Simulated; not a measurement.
# La4O4F4, a composed functional: a self-consistent calculation at fixed positions

Program: an electronic-structure code (development build), plane waves with its own PAW datasets. The cell is a slab in vacuum. It was generated, and needn't be a real material.

## Input

Lengths are in Å, energies in eV and positions fractional. Keys for the starting density, mixing and convergence are left out.

```yaml
crystal:
  lattice:
    - [4.183214, 0.0, 0.0]
    - [-0.095441, -7.016086, 0.0]
    - [0.0, 0.0, 22.23346675]
  atoms:
    - { symbol: La, position: [0.473309, 0.602088, 0.4199145] }
    - { symbol: La, position: [0.511118, 0.297539, 0.57014046] }
    - { symbol: La, position: [0.002923, 0.086242, 0.41693601] }
    - { symbol: La, position: [0.015703, 0.748797, 0.56647306] }
    - { symbol: O, position: [0.993128, 0.42931, 0.38314686] }
    - { symbol: O, position: [0.986955, 0.108203, 0.53637258] }
    - { symbol: O, position: [0.473545, 0.255709, 0.45526434] }
    - { symbol: O, position: [0.487543, 0.934657, 0.61010008] }
    - { symbol: F, position: [0.935395, 0.736983, 0.46876452] }
    - { symbol: F, position: [0.982298, 0.433047, 0.61769345] }
    - { symbol: F, position: [0.477021, 0.938683, 0.38230655] }
    - { symbol: F, position: [0.525023, 0.59203, 0.53004817] }
kpoints:
  mp_grid: { grid: [4, 3, 1], shift: [0.5, 0.5, 0.0] }
magnetization:
  spin_polarized: false
scf:
  occupations: { method: fermi_dirac }
  lower_state_search: "off"
hamiltonian:
  pseudopotentials: { kind: paw }
  xc: { exchange: rpbe, correlation: lyp }
efield:
  axis: 3
  dipole_correction: true
  amplitude: -0.251
basis:
  ecutwfc: 420
```

## Result

- Free energy: -30562.3601 eV per cell, -2546.8633 eV per atom (its zero depends on the PAW datasets)
- Energy extrapolated to zero smearing: -30562.3596 eV per cell
- Valence electrons: 96
- k-points at the start of the run: 6
- Spin: not polarised

Electrons near each atom are the smooth valence density's integral over a sphere (radii in Å: La 1.40, O 0.95, F 0.96). The spheres may overlap, only waves up to 11 Å⁻¹ are summed, and the values aren't ionic charges.

| Atom | Electrons |
|---|---|
| La 1 | 8.15 |
| La 2 | 8.16 |
| La 3 | 8.14 |
| La 4 | 8.21 |
| O 5 | 5.55 |
| O 6 | 5.58 |
| O 7 | 5.62 |
| O 8 | 5.50 |
| F 9 | 6.80 |
| F 10 | 6.71 |
| F 11 | 6.73 |
| F 12 | 6.81 |

Long-wave Fourier components of the smooth valence density, as the integral over the cell of the density times exp(-iG·r), in electrons:

| h k l | d, Å | Re | Im |
|---|---|---|---|
| 0 0 1 | 22.233 | -82.8 | -2.02 |
| 0 0 2 | 11.117 | 49.5 | 2.55 |
| 0 0 3 | 7.411 | -10.8 | -1.08 |
| 0 1 0 | 7.016 | -3.65 | 1.32 |
| 0 1 1 | 6.691 | 3.70 | -3.97 |
| 0 1 -1 | 6.691 | 3.05 | 0.76 |
| 0 1 2 | 5.933 | -3.16 | 5.84 |
| 0 1 -2 | 5.933 | -2.33 | -1.23 |
| 0 0 4 | 5.558 | -17.8 | -1.68 |
| 0 1 3 | 5.095 | 2.28 | -5.99 |
| 0 1 -3 | 5.095 | 1.94 | -0.07 |
| 0 0 5 | 4.447 | 28.3 | 4.30 |
| 0 1 4 | 4.357 | -1.45 | 4.44 |
| 0 1 -4 | 4.357 | -2.02 | 2.35 |

This state isn't known to be the ground state.
